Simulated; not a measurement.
# Fe5Y, PBE: a self-consistent calculation at fixed positions

Program: an electronic-structure code (development build), plane waves with its own PAW datasets. The cell is disordered. It was generated, and needn't be a real material.

## Input

Lengths are in Å, energies in eV and positions fractional. Keys for the starting density, mixing and convergence are left out.

```yaml
crystal:
  lattice:
    - [4.459767, 0.392468, -0.49185]
    - [1.326294, 4.090749, 0.108752]
    - [0.369628, 0.240711, 4.777581]
  atoms:
    - { symbol: Fe, position: [0.217914, 0.534792, 0.54469] }
    - { symbol: Fe, position: [0.758416, 0.574879, 0.758827] }
    - { symbol: Fe, position: [0.696492, 0.09429, 0.816567] }
    - { symbol: "Y", position: [0.435515, 0.975995, 0.309401] }
    - { symbol: Fe, position: [0.331419, 0.549767, 0.009005] }
    - { symbol: Fe, position: [0.816707, 0.336781, 0.333073] }
kpoints:
  mp_grid: { grid: [4, 5, 4], shift: [0.5, 0.5, 0.0] }
magnetization:
  spin_polarized: false
scf:
  occupations: { method: fermi_dirac }
  lower_state_search: "off"
hamiltonian:
  pseudopotentials: { kind: paw }
  xc: pbe
basis:
  ecutwfc: 420
```

## Result

- Free energy: -26246.2936 eV per cell, -4374.3823 eV per atom (its zero depends on the PAW datasets)
- Energy extrapolated to zero smearing: -26246.0831 eV per cell
- Valence electrons: 91
- k-points at the start of the run: 40
- Spin: not polarised

Electrons near each atom are the smooth valence density's integral over a sphere (radii in Å: Fe 1.40, Y 1.40). The spheres may overlap, only waves up to 11 Å⁻¹ are summed, and the values aren't ionic charges.

| Atom | Electrons |
|---|---|
| Fe 1 | 16.01 |
| Fe 2 | 16.32 |
| Fe 3 | 16.07 |
| Y 4 | 9.43 |
| Fe 5 | 16.04 |
| Fe 6 | 15.87 |

Long-wave Fourier components of the smooth valence density, as its integral over the cell times exp(-iG·r), in electrons:

| h k l | d, Å | Re | Im |
|---|---|---|---|
| 0 0 1 | 4.763 | -2.92 | 10.1 |
| 1 0 0 | 4.146 | -8.82 | 10.5 |
| 0 1 0 | 3.942 | -25.8 | -4.68 |
| 1 1 0 | 3.657 | 8.02 | 8.66 |
| 1 0 -1 | 3.243 | 1.95 | 2.67 |
| 0 1 1 | 3.227 | -3.53 | -0.53 |
| 1 0 1 | 3.022 | -21.5 | 0.00 |
| 1 1 1 | 2.966 | -6.15 | 1.44 |
| 0 1 -1 | 2.877 | 11.5 | 6.74 |
| 1 1 -1 | 2.839 | 20.3 | 11.1 |
| 1 -1 0 | 2.424 | -19.5 | 13.3 |
| 0 0 2 | 2.382 | -6.09 | 13.1 |
| 1 -1 -1 | 2.266 | 8.94 | -3.33 |
| 2 1 0 | 2.227 | 20.8 | -8.49 |

This state isn't known to be the ground state.
